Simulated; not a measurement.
# Ga2CeNi2, r2SCAN: a self-consistent calculation at fixed positions

Program: an electronic-structure code (development build), plane waves with its own PAW datasets. The cell is a crystal's, with a point defect. It was generated, and needn't be a real material.

## Input

Lengths are in Å, energies in eV and positions fractional. Keys for the starting density, mixing and convergence are left out.

```yaml
crystal:
  lattice:
    - [-0.015321, 3.994109, 0.010805]
    - [4.02526, -0.015321, 0.003716]
    - [2.000685, 1.976934, -4.622834]
  atoms:
    - { symbol: Ga, position: [0.360654, 0.385775, 0.23952], spin: 0.0 }
    - { symbol: Ga, position: [0.635081, 0.635707, 0.734134], spin: 0.0 }
    - { symbol: Ce, position: [0.001039, 0.996065, 0.981304], spin: 1.0 }
    - { symbol: Ni, position: [0.787875, 0.263123, 0.476941], spin: 2.0 }
    - { symbol: Ni, position: [0.251292, 0.772254, 0.498903], spin: 2.0 }
kpoints:
  mp_grid: { grid: [5, 5, 4], shift: [0.5, 0.0, 0.5] }
magnetization:
  spin_polarized: true
scf:
  occupations: { method: cold, width: 0.0669 }
hamiltonian:
  pseudopotentials: { kind: paw }
  xc: r2scan
basis:
  ecutwfc: 500
```

## Result

- Free energy: -25862.6808 eV per cell, -5172.5362 eV per atom (its zero depends on the PAW datasets)
- Energy extrapolated to zero smearing: -25862.6819 eV per cell
- Valence electrons: 74
- k-points at the start of the run: 50
- Spin: collinear
- Total spin moment of the cell: about 0.8 μB

Electrons near each atom are the smooth valence density's integral over a sphere (radii in Å: Ga 1.40, Ce 1.40, Ni 1.38). The spheres may overlap, only waves up to 11 Å⁻¹ are summed, and the values aren't ionic charges. The spin moments are the program's own, from other spheres that don't overlap.

| Atom | Electrons | Spin moment, μB |
|---|---|---|
| Ga 1 | 12.78 | 0.00 |
| Ga 2 | 12.71 | 0.01 |
| Ce 3 | 9.43 | 0.61 |
| Ni 4 | 18.05 | -0.03 |
| Ni 5 | 18.00 | -0.03 |

Long-wave Fourier components of the smooth valence density, as the integral over the cell of the density times exp(-iG·r), in electrons:

| h k l | d, Å | Re | Im |
|---|---|---|---|
| 0 0 1 | 4.630 | -24.3 | -1.52 |
| 0 1 0 | 3.694 | -7.27 | 1.04 |
| 0 1 1 | 3.689 | -10.9 | 0.78 |
| 1 0 0 | 3.675 | -3.58 | -0.64 |
| 1 0 1 | 3.660 | -10.3 | -0.70 |
| 1 -1 0 | 2.846 | -4.69 | 1.63 |
| 1 1 1 | 2.824 | -4.63 | 5.25 |
| 0 1 -1 | 2.452 | 15.3 | -2.17 |
| 1 0 -1 | 2.449 | 10.9 | -0.32 |
| 0 1 2 | 2.447 | 18.6 | 2.07 |
| 1 0 2 | 2.436 | 12.9 | 2.58 |
| 1 -1 -1 | 2.427 | 24.9 | -2.50 |
| 1 -1 1 | 2.422 | 27.8 | 1.94 |
| 1 1 0 | 2.417 | 25.0 | -5.49 |

This state isn't known to be the ground state. An open f shell has many self-consistent states, and a run often ends in a higher one.
